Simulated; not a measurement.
# Cd2F4, PBE with spin-orbit coupling: a self-consistent calculation at fixed positions

Program: an electronic-structure code (development build), plane waves with its own PAW datasets. The cell is a known structure type with other elements put in, at an estimated volume, with no exact symmetry. It was generated, and needn't be a real material.

## Input

Lengths are in Å, energies in eV and positions fractional. Keys for the starting density, mixing and convergence are left out.

```yaml
crystal:
  lattice:
    - [5.11311947, -0.01589754, -0.01041872]
    - [-0.01589754, 5.08612753, -0.00876069]
    - [-0.00694078, -0.00583677, 3.3913114]
  atoms:
    - { symbol: Cd, position: [0.006508, 0.99593, 0.028506] }
    - { symbol: Cd, position: [0.505595, 0.476122, 0.498492] }
    - { symbol: F, position: [0.307371, 0.299974, 0.04059] }
    - { symbol: F, position: [0.197182, 0.81508, 0.526215] }
    - { symbol: F, position: [0.709839, 0.700076, 0.987469] }
    - { symbol: F, position: [0.7895, 0.187909, 0.490595] }
kpoints:
  mp_grid: { grid: [4, 4, 5], shift: [0.0, 0.0, 0.5] }
magnetization:
  noncollinear: true
  spin_orbit: true
scf:
  occupations: { method: gaussian, width: 0.0189 }
hamiltonian:
  pseudopotentials: { kind: paw_fr }
  xc: pbe
basis:
  ecutwfc: 420
```

## Result

- Free energy: -19749.2115 eV per cell, -3291.5353 eV per atom (its zero depends on the PAW datasets)
- Energy extrapolated to zero smearing: -19749.2115 eV per cell
- Valence electrons: 68
- k-points at the start of the run: 42
- Spin: spinor wavefunctions, with every site's spin moment under 0.01 μB

Electrons near each atom are the smooth valence density's integral over a sphere (radii in Å: Cd 1.40, F 0.96). The spheres may overlap, only waves up to 11 Å⁻¹ are summed, and the values aren't ionic charges.

| Atom | Electrons |
|---|---|
| Cd 1 | 18.79 |
| Cd 2 | 18.76 |
| F 3 | 6.74 |
| F 4 | 6.71 |
| F 5 | 6.70 |
| F 6 | 6.73 |

Long-wave Fourier components of the smooth valence density, as its integral over the cell times exp(-iG·r), in electrons:

| h k l | d, Å | Re | Im |
|---|---|---|---|
| 1 0 0 | 5.113 | -0.20 | 0.29 |
| 0 1 0 | 5.086 | 1.25 | -2.11 |
| 1 -1 0 | 3.617 | 32.2 | -4.85 |
| 1 1 0 | 3.595 | 31.7 | 2.37 |
| 0 0 1 | 3.391 | -0.35 | -3.10 |
| 1 0 -1 | 2.832 | 20.1 | 0.76 |
| 0 1 -1 | 2.826 | 20.9 | 4.17 |
| 1 0 1 | 2.821 | 18.8 | -2.44 |
| 0 1 1 | 2.817 | 15.4 | 0.83 |
| 2 0 0 | 2.557 | 7.57 | -1.64 |
| 0 2 0 | 2.543 | 8.45 | 4.27 |
| 1 -1 -1 | 2.474 | 16.5 | 4.60 |
| 1 -1 1 | 2.474 | 17.5 | -2.17 |
| 1 1 -1 | 2.473 | -18.5 | -0.46 |

This state isn't known to be the ground state.
